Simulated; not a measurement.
# Tl2S4Cr2, a composed functional: a self-consistent calculation at fixed positions

Program: an electronic-structure code (development build), plane waves with its own PAW datasets. The cell is strained, with displaced atoms. It was generated, and needn't be a real material.

## Input

Lengths are in Å, energies in eV and positions fractional. Keys for the starting density, mixing and convergence are left out.

```yaml
crystal:
  lattice:
    - [5.338284, 3.035037, -0.015075]
    - [-1.785291, 3.045192, 0.025723]
    - [-1.824488, 1.053773, 7.27677]
  atoms:
    - { symbol: Tl, position: [0.051359, 0.759781, 0.485247] }
    - { symbol: Tl, position: [0.559803, 0.208373, 0.479893] }
    - { symbol: S, position: [0.175255, 0.410019, 0.188354] }
    - { symbol: S, position: [0.683876, 0.862757, 0.157767] }
    - { symbol: Cr, position: [0.021648, 0.933285, 0.995397] }
    - { symbol: Cr, position: [0.471787, 0.472537, 0.013656] }
    - { symbol: S, position: [0.299692, 0.038043, 0.816814] }
    - { symbol: S, position: [0.810638, 0.616977, 0.862785] }
kpoints:
  mp_grid: { grid: [3, 5, 3], shift: [0.0, 0.5, 0.5] }
magnetization:
  spin_polarized: false
scf:
  occupations: { method: methfessel_paxton, width: 0.0408 }
  lower_state_search: "off"
hamiltonian:
  pseudopotentials: { kind: paw }
  xc:
    exchange: { pbe: { weight: 1.0, kappa: 0.571, mu: 0.1046 } }
    correlation: pbesol
basis:
  ecutwfc: 420
```

## Result

- Free energy: -32723.5174 eV per cell, -4090.4397 eV per atom (its zero depends on the PAW datasets)
- Energy extrapolated to zero smearing: -32723.5173 eV per cell
- Valence electrons: 78
- k-points at the start of the run: 23
- Spin: not polarised

Electrons near each atom are the smooth valence density's integral over a sphere (radii in Å: Tl 1.40, S 1.32, Cr 1.40). The spheres may overlap, only waves up to 11 Å⁻¹ are summed, and the values aren't ionic charges.

| Atom | Electrons |
|---|---|
| Tl 1 | 11.20 |
| Tl 2 | 11.20 |
| S 3 | 5.45 |
| S 4 | 5.37 |
| Cr 5 | 13.97 |
| Cr 6 | 13.57 |
| S 7 | 5.37 |
| S 8 | 5.48 |

Long-wave Fourier components of the smooth valence density, as its integral over the cell times exp(-iG·r), in electrons:

| h k l | d, Å | Re | Im |
|---|---|---|---|
| 0 0 1 | 7.261 | 13.4 | -3.67 |
| 1 0 0 | 6.076 | 0.82 | -3.33 |
| 1 0 -1 | 5.030 | -0.32 | -3.79 |
| 1 0 1 | 4.361 | 0.67 | -1.18 |
| 0 0 2 | 3.630 | 30.1 | 2.75 |
| 0 1 1 | 3.441 | -4.36 | 6.60 |
| 0 1 0 | 3.418 | 1.87 | 4.81 |
| 1 0 -2 | 3.335 | 0.87 | -2.82 |
| 1 -1 -1 | 3.054 | 17.0 | 7.55 |
| 2 0 0 | 3.038 | 21.2 | -8.96 |
| 1 1 0 | 3.009 | 12.7 | 17.9 |
| 2 0 -1 | 2.959 | 10.5 | 11.4 |
| 1 -1 0 | 2.950 | 13.4 | -17.0 |
| 1 1 1 | 2.938 | 16.3 | -7.52 |

This state isn't known to be the ground state.
